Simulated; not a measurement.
# RbF3V, r2SCAN0: a self-consistent calculation at fixed positions

Program: an electronic-structure code (development build), plane waves with its own PAW datasets. The cell matches entry 4344528 of the Crystallography Open Database, at 1.043 times its volume per atom.

## Input

Lengths are in Å, energies in eV and positions fractional. Keys for the starting density, mixing and convergence are left out.

```yaml
crystal:
  lattice:
    - [4.24107712, 0.0, 0.0]
    - [0.0, 4.24107712, 0.0]
    - [0.0, 0.0, 4.24107712]
  atoms:
    - { symbol: Rb, position: [0.0, 0.0, 0.0] }
    - { symbol: F, position: [0.5, 0.5, 0.0] }
    - { symbol: F, position: [0.0, 0.5, 0.5] }
    - { symbol: F, position: [0.5, 0.0, 0.5] }
    - { symbol: V, position: [0.5, 0.5, 0.5], spin: 2.0 }
kpoints:
  mp_grid: { grid: [3, 3, 3], shift: [0, 0, 0] }
magnetization:
  spin_polarized: true
scf:
  occupations: { method: fermi_dirac }
hamiltonian:
  pseudopotentials: { kind: paw }
  xc: r2scan0
basis:
  ecutwfc: 500
```

## Result

The hybrid ran on the mesh above. Its free energy and density were then corrected to a 4×4×4 mesh, by adding the change that an r2SCAN run showed between the two meshes.

- Free energy: -8628.8790 eV per cell, -1725.7758 eV per atom (its zero depends on the PAW datasets)
- Valence electrons: 43
- k-points at the start of the run: 4
- Spin: collinear
- Total spin moment of the cell: about 3.0 μB

Electrons near each atom are the smooth valence density's integral over a sphere (radii in Å: Rb 1.40, F 0.96, V 1.40). The spheres may overlap, only waves up to 11 Å⁻¹ are summed, and the values aren't ionic charges. The spin moments are the program's own, from other spheres that don't overlap.

| Atom | Electrons | Spin moment, μB |
|---|---|---|
| Rb 1 | 7.46 | 0.00 |
| F 2 | 6.78 | 0.03 |
| F 3 | 6.78 | 0.03 |
| F 4 | 6.78 | 0.03 |
| V 5 | 12.04 | 2.34 |

Long-wave Fourier components of the smooth valence density, as its integral over the cell times exp(-iG·r), in electrons:

| h k l | d, Å | Re | Im |
|---|---|---|---|
| 0 0 1 | 4.241 | -10.5 | 0.00 |
| 0 1 0 | 4.241 | -10.5 | 0.00 |
| 1 0 0 | 4.241 | -10.5 | 0.00 |
| 0 1 1 | 2.999 | 6.97 | 0.00 |
| 0 1 -1 | 2.999 | 6.97 | 0.00 |
| 1 0 1 | 2.999 | 6.97 | 0.00 |
| 1 0 -1 | 2.999 | 6.97 | 0.00 |
| 1 1 0 | 2.999 | 6.97 | 0.00 |
| 1 -1 0 | 2.999 | 6.97 | 0.00 |
| 1 1 1 | 2.449 | 10.4 | 0.00 |
| 1 1 -1 | 2.449 | 10.4 | 0.00 |
| 1 -1 1 | 2.449 | 10.4 | 0.00 |
| 1 -1 -1 | 2.449 | 10.4 | 0.00 |
| 0 0 2 | 2.120 | 21.3 | 0.00 |

This state isn't known to be the ground state. A hybrid can settle in a wrong state on a partly filled d or f shell, so these values are doubtful.
